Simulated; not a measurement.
# Nb5Sr2O9, PBE: a self-consistent calculation at fixed positions

Program: an electronic-structure code (development build), plane waves with its own PAW datasets. The cell is strained, with displaced atoms. It was generated, and needn't be a real material.

## Input

Lengths are in Å, energies in eV and positions fractional. Keys for the starting density, mixing and convergence are left out.

```yaml
crystal:
  lattice:
    - [4.207475, 0.011715, 0.009324]
    - [0.011715, 4.172039, -0.009572]
    - [0.027119, -0.02784, 12.339775]
  atoms:
    - { symbol: Nb, position: [0.97596, 0.508516, 0.50016] }
    - { symbol: Nb, position: [0.499701, 0.00138, 0.501007] }
    - { symbol: Nb, position: [0.483186, 0.51644, 0.336742] }
    - { symbol: Nb, position: [0.502317, 0.476363, 0.669114] }
    - { symbol: Nb, position: [0.505561, 0.50545, 0.998944] }
    - { symbol: Sr, position: [0.985361, 0.00864, 0.168668] }
    - { symbol: Sr, position: [0.97659, 0.994807, 0.832485] }
    - { symbol: O, position: [0.986973, 0.005368, 0.497944] }
    - { symbol: O, position: [0.003088, 0.500171, 0.320944] }
    - { symbol: O, position: [0.499013, 0.014692, 0.319197] }
    - { symbol: O, position: [0.004425, 0.49907, 0.677084] }
    - { symbol: O, position: [0.503774, 0.000922, 0.676605] }
    - { symbol: O, position: [0.498778, 0.500752, 0.158057] }
    - { symbol: O, position: [0.498528, 0.516531, 0.84063] }
    - { symbol: O, position: [0.988999, 0.522401, 0.003522] }
    - { symbol: O, position: [0.501287, 0.001595, 0.996379] }
kpoints:
  mp_grid: { grid: [4, 4, 2], shift: [0.5, 0.0, 0.5] }
magnetization:
  spin_polarized: false
scf:
  occupations: { method: fermi_dirac }
  lower_state_search: "off"
hamiltonian:
  pseudopotentials: { kind: paw }
  xc: pbe
basis:
  ecutwfc: 420
```

## Result

- Free energy: -34974.8022 eV per cell, -2185.9251 eV per atom (its zero depends on the PAW datasets)
- Energy extrapolated to zero smearing: -34974.7486 eV per cell
- Valence electrons: 139
- k-points at the start of the run: 16
- Spin: not polarised

Electrons near each atom are the smooth valence density's integral over a sphere (radii in Å: Nb 1.40, Sr 1.40, O 0.95). The spheres may overlap, only waves up to 11 Å⁻¹ are summed, and the values aren't ionic charges.

| Atom | Electrons |
|---|---|
| Nb 1 | 11.67 |
| Nb 2 | 11.66 |
| Nb 3 | 11.63 |
| Nb 4 | 11.70 |
| Nb 5 | 11.81 |
| Sr 6 | 7.96 |
| Sr 7 | 7.96 |
| O 8 | 5.81 |
| O 9 | 5.72 |
| O 10 | 5.71 |
| O 11 | 5.72 |
| O 12 | 5.75 |
| O 13 | 5.70 |
| O 14 | 5.73 |
| O 15 | 5.68 |
| O 16 | 5.69 |

Long-wave Fourier components of the smooth valence density, as its integral over the cell times exp(-iG·r), in electrons:

| h k l | d, Å | Re | Im |
|---|---|---|---|
| 0 0 1 | 12.340 | -13.7 | 0.21 |
| 0 0 2 | 6.170 | 12.1 | 0.26 |
| 1 0 0 | 4.207 | -20.0 | 2.98 |
| 0 1 0 | 4.172 | -19.6 | 0.73 |
| 0 0 3 | 4.113 | 11.0 | -0.20 |
| 1 0 1 | 3.988 | -5.48 | -0.52 |
| 1 0 -1 | 3.977 | -2.93 | 0.79 |
| 0 1 -1 | 3.958 | -4.80 | 1.37 |
| 0 1 1 | 3.947 | -3.55 | 1.37 |
| 1 0 2 | 3.483 | 3.52 | 1.56 |
| 1 0 -2 | 3.469 | 2.19 | 2.45 |
| 0 1 -2 | 3.463 | 5.08 | 1.42 |
| 0 1 2 | 3.449 | 0.62 | 1.59 |
| 0 0 4 | 3.085 | 13.0 | 0.60 |

This state isn't known to be the ground state.
